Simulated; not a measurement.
# Be3, r2SCAN: a self-consistent calculation at fixed positions

Program: an electronic-structure code (development build), plane waves with its own PAW datasets. The cell is a crystal's, with a point defect. It was generated, and needn't be a real material.

## Input

Lengths are in Å, energies in eV and positions fractional. Keys for the starting density, mixing and convergence are left out.

```yaml
crystal:
  lattice:
    - [-4.02175, 1.303445, 1.366331]
    - [2.692758, 0.008306, 2.759131]
    - [0.029927, 2.718291, -0.021621]
  atoms:
    - { symbol: Be, position: [0.046085, 0.01666, 0.961753] }
    - { symbol: Be, position: [0.493739, 0.730056, 0.708715] }
    - { symbol: Be, position: [0.457001, 0.2155, 0.243652] }
kpoints:
  mp_grid: { grid: [5, 5, 7], shift: [0.0, 0.5, 0.0] }
magnetization:
  spin_polarized: false
scf:
  occupations: { method: fermi_dirac, width: 0.0118 }
  lower_state_search: "off"
hamiltonian:
  pseudopotentials: { kind: paw }
  xc: r2scan
basis:
  ecutwfc: 500
```

## Result

- Free energy: -277.8256 eV per cell, -92.6085 eV per atom (its zero depends on the PAW datasets)
- Energy extrapolated to zero smearing: -277.8252 eV per cell
- Valence electrons: 6
- k-points at the start of the run: 88
- Spin: not polarised

Electrons near each atom are the smooth valence density's integral over a sphere (radii in Å: Be 1.31). The spheres may overlap, only waves up to 11 Å⁻¹ are summed, and the values aren't ionic charges.

| Atom | Electrons |
|---|---|
| Be 1 | 1.66 |
| Be 2 | 1.63 |
| Be 3 | 1.83 |

Long-wave Fourier components of the smooth valence density, as its integral over the cell times exp(-iG·r), in electrons:

| h k l | d, Å | Re | Im |
|---|---|---|---|
| 1 0 0 | 3.850 | -0.95 | -0.61 |
| 0 1 0 | 3.481 | 0.88 | -0.09 |
| 1 -1 0 | 3.413 | 0.88 | -0.18 |
| 0 0 1 | 2.584 | 0.09 | 0.02 |
| 1 0 1 | 2.541 | 0.11 | -0.05 |
| 0 1 1 | 2.226 | 0.00 | -0.03 |
| 1 -1 1 | 2.216 | 0.00 | -0.02 |
| 1 1 0 | 2.161 | -0.11 | -0.10 |
| 2 -1 0 | 2.112 | -0.15 | -0.07 |
| 0 1 -1 | 1.951 | -0.06 | 0.01 |
| 1 -1 -1 | 1.934 | -0.06 | 0.02 |
| 1 -2 0 | 1.927 | -0.02 | 0.01 |
| 2 0 0 | 1.925 | -0.07 | 0.08 |
| 1 1 1 | 1.921 | -0.09 | -0.01 |

This state isn't known to be the ground state.
